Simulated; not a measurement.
# Sb4Mg3, a composed functional: a self-consistent calculation at fixed positions

Program: an electronic-structure code (development build), plane waves with its own PAW datasets. The cell is a known structure type with other elements put in, at an estimated volume. It was generated, and needn't be a real material.

## Input

Lengths are in Å, energies in eV and positions fractional. Keys for the starting density, mixing and convergence are left out.

```yaml
crystal:
  lattice:
    - [0.0, 4.303454, 0.0]
    - [6.473753, -2.151727, 0.0]
    - [1.435242, 0.0, -5.345197]
  atoms:
    - { symbol: Sb, position: [0.428, 0.856, 0.325] }
    - { symbol: Sb, position: [0.572, 0.144, 0.675] }
    - { symbol: Mg, position: [0.0, 0.0, 0.0] }
    - { symbol: Sb, position: [0.18, 0.36, 0.2] }
    - { symbol: Sb, position: [0.82, 0.64, 0.8] }
    - { symbol: Mg, position: [0.22, 0.44, 0.65] }
    - { symbol: Mg, position: [0.78, 0.56, 0.35] }
kpoints:
  mp_grid: { grid: [5, 3, 4], shift: [0.0, 0.5, 0.0] }
magnetization:
  spin_polarized: false
scf:
  occupations: { method: fermi_dirac }
  lower_state_search: "off"
hamiltonian:
  pseudopotentials: { kind: paw }
  xc: { exchange: r2scan, correlation: pbe }
basis:
  ecutwfc: 500
```

## Result

- Free energy: -31773.4439 eV per cell, -4539.0634 eV per atom (its zero depends on the PAW datasets)
- Energy extrapolated to zero smearing: -31773.4081 eV per cell
- Valence electrons: 90
- k-points at the start of the run: 31
- Spin: not polarised

Electrons near each atom are the smooth valence density's integral over a sphere (radii in Å: Sb 1.40, Mg 1.40). The spheres may overlap, only waves up to 11 Å⁻¹ are summed, and the values aren't ionic charges.

| Atom | Electrons |
|---|---|
| Sb 1 | 13.23 |
| Sb 2 | 13.23 |
| Mg 3 | 9.15 |
| Sb 4 | 13.25 |
| Sb 5 | 13.25 |
| Mg 6 | 9.32 |
| Mg 7 | 9.32 |

Long-wave Fourier components of the smooth valence density, as its integral over the cell times exp(-iG·r), in electrons:

| h k l | d, Å | Re | Im |
|---|---|---|---|
| 0 1 0 | 6.252 | -8.20 | 0.00 |
| 0 0 1 | 5.345 | -5.12 | 0.00 |
| 0 1 1 | 4.711 | 10.6 | 0.00 |
| 1 0 0 | 4.069 | 0.61 | 0.00 |
| 1 -1 0 | 4.069 | 0.62 | 0.00 |
| 0 1 -1 | 3.625 | 2.44 | 0.00 |
| 1 0 1 | 3.378 | 3.80 | 0.00 |
| 1 -1 -1 | 3.378 | 3.81 | 0.00 |
| 0 2 0 | 3.126 | 9.96 | 0.00 |
| 1 0 -1 | 3.114 | 27.1 | 0.00 |
| 1 -1 1 | 3.114 | 27.1 | 0.00 |
| 0 2 1 | 3.067 | 26.7 | 0.00 |
| 1 1 0 | 2.994 | -21.4 | 0.00 |
| 1 -2 0 | 2.994 | -21.4 | 0.00 |

This state isn't known to be the ground state.
